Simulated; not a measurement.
# Sb2Se4Ni, PBE +U: a self-consistent calculation at fixed positions

Program: an electronic-structure code (development build), plane waves with its own PAW datasets. The cell is a known structure type with other elements put in, at an estimated volume. It was generated, and needn't be a real material.

## Input

Lengths are in Å, energies in eV and positions fractional. Keys for the starting density, mixing and convergence are left out.

```yaml
crystal:
  lattice:
    - [4.008288, 0.0, 0.0]
    - [-2.004144, 1.157093, 12.926962]
    - [2.004144, -3.47128, 0.0]
  atoms:
    - { symbol: Sb, position: [0.432, 0.296, 0.432] }
    - { symbol: Sb, position: [0.568, 0.704, 0.568] }
    - { symbol: Se, position: [0.146, 0.438, 0.146] }
    - { symbol: Se, position: [0.854, 0.562, 0.854] }
    - { symbol: Ni, position: [0.0, 0.0, 0.0], spin: 2.0 }
    - { symbol: Se, position: [0.284, 0.852, 0.284] }
    - { symbol: Se, position: [0.716, 0.148, 0.716] }
kpoints:
  mp_grid: { grid: [5, 2, 5], shift: [0.5, 0.5, 0.5] }
magnetization:
  spin_polarized: true
scf:
  occupations: { method: fermi_dirac, width: 0.0136 }
hamiltonian:
  pseudopotentials: { kind: paw }
  xc: pbe
  hubbard:
    sites: [{ species: Ni, l: d, u_eff: 3.98 }]
    projectors: all-electron-ortho-atomic
basis:
  ecutwfc: 420
```

## Result

- Free energy: -40683.0569 eV per cell, -5811.8653 eV per atom (its zero depends on the PAW datasets)
- Energy extrapolated to zero smearing: -40683.0560 eV per cell
- Valence electrons: 112
- k-points at the start of the run: 15
- Spin: collinear
- Total spin moment of the cell: about 1.0 μB

Electrons near each atom are the smooth valence density's integral over a sphere (radii in Å: Sb 1.40, Se 1.40, Ni 1.38). The spheres may overlap, only waves up to 11 Å⁻¹ are summed, and the values aren't ionic charges. The spin moments are the program's own, from other spheres that don't overlap.

| Atom | Electrons | Spin moment, μB |
|---|---|---|
| Sb 1 | 12.80 | 0.00 |
| Sb 2 | 12.80 | 0.00 |
| Se 3 | 14.83 | 0.00 |
| Se 4 | 14.83 | 0.00 |
| Ni 5 | 16.79 | 1.07 |
| Se 6 | 14.79 | -0.01 |
| Se 7 | 14.79 | -0.01 |

Eigenvalues of the Hubbard occupation matrices (spin up; spin down):

- Ni 5 3d: 0.97 0.99 0.99 0.99 0.99; 0.04 0.87 0.98 0.99 0.99

Long-wave Fourier components of the smooth valence density, as its integral over the cell times exp(-iG·r), in electrons:

| h k l | d, Å | Re | Im |
|---|---|---|---|
| 0 1 0 | 12.927 | -0.74 | 0.00 |
| 0 2 0 | 6.463 | 7.35 | 0.00 |
| 0 3 0 | 4.309 | -2.25 | 0.00 |
| 0 0 1 | 3.458 | 5.92 | 0.00 |
| 1 -1 1 | 3.458 | 5.95 | 0.00 |
| 1 0 0 | 3.458 | 5.92 | 0.00 |
| 0 1 -1 | 3.417 | -0.37 | 0.00 |
| 1 0 1 | 3.417 | -0.34 | 0.00 |
| 1 -1 0 | 3.417 | -0.37 | 0.00 |
| 0 1 1 | 3.268 | 6.72 | 0.00 |
| 1 -2 1 | 3.268 | 6.79 | 0.00 |
| 1 1 0 | 3.268 | 6.72 | 0.00 |
| 0 4 0 | 3.232 | 2.59 | 0.00 |
| 0 2 -1 | 3.168 | 1.21 | 0.00 |

This state isn't known to be the ground state.
